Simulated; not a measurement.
# Zn4La4, r2SCAN: a self-consistent calculation at fixed positions

Program: an electronic-structure code (development build), plane waves with its own PAW datasets. The cell is a crystal's, with a point defect. It was generated, and needn't be a real material.

## Input

Lengths are in Å, energies in eV and positions fractional. Keys for the starting density, mixing and convergence are left out.

```yaml
crystal:
  lattice:
    - [7.683629, -0.005793, -0.012777]
    - [-0.005793, 7.680278, 0.002582]
    - [-0.006389, 0.001291, 3.839263]
  atoms:
    - { symbol: Zn, position: [0.012023, 0.972015, 0.053529] }
    - { symbol: Zn, position: [0.016635, 0.510303, 0.032922] }
    - { symbol: La, position: [0.525854, 0.023115, 0.96841] }
    - { symbol: Zn, position: [0.506321, 0.530701, 0.01102] }
    - { symbol: La, position: [0.222284, 0.243043, 0.450624] }
    - { symbol: Zn, position: [0.250069, 0.718024, 0.456758] }
    - { symbol: La, position: [0.76554, 0.251596, 0.485806] }
    - { symbol: La, position: [0.738167, 0.705211, 0.486979] }
kpoints:
  mp_grid: { grid: [3, 3, 5], shift: [0.5, 0.0, 0.5] }
magnetization:
  spin_polarized: false
scf:
  occupations: { method: cold, width: 0.0106 }
  lower_state_search: "off"
hamiltonian:
  pseudopotentials: { kind: paw }
  xc: r2scan
basis:
  ecutwfc: 500
```

## Result

- Free energy: -38361.2651 eV per cell, -4795.1581 eV per atom (its zero depends on the PAW datasets)
- Energy extrapolated to zero smearing: -38361.2651 eV per cell
- Valence electrons: 92
- k-points at the start of the run: 23
- Spin: not polarised

Electrons near each atom are the smooth valence density's integral over a sphere (radii in Å: Zn 1.40, La 1.40). The spheres may overlap, only waves up to 11 Å⁻¹ are summed, and the values aren't ionic charges.

| Atom | Electrons |
|---|---|
| Zn 1 | 11.02 |
| Zn 2 | 11.11 |
| La 3 | 8.37 |
| Zn 4 | 11.12 |
| La 5 | 8.22 |
| Zn 6 | 10.89 |
| La 7 | 8.28 |
| La 8 | 8.25 |

Long-wave Fourier components of the smooth valence density, as its integral over the cell times exp(-iG·r), in electrons:

| h k l | d, Å | Re | Im |
|---|---|---|---|
| 1 0 0 | 7.684 | 3.89 | -2.07 |
| 0 1 0 | 7.680 | -6.59 | 5.03 |
| 1 -1 0 | 5.436 | -0.43 | 1.76 |
| 1 1 0 | 5.428 | 6.33 | -0.31 |
| 2 0 0 | 3.842 | 7.71 | -7.70 |
| 0 2 0 | 3.840 | 7.92 | -10.3 |
| 0 0 1 | 3.839 | 7.66 | -9.94 |
| 1 0 -1 | 3.439 | 6.37 | 8.66 |
| 2 -1 0 | 3.438 | -1.67 | 0.86 |
| 1 -2 0 | 3.437 | 4.50 | -3.18 |
| 0 1 1 | 3.435 | 0.02 | 0.38 |
| 2 1 0 | 3.434 | -1.17 | -1.28 |
| 0 1 -1 | 3.433 | -3.49 | -1.66 |
| 1 2 0 | 3.433 | 2.56 | 10.7 |

This state isn't known to be the ground state.
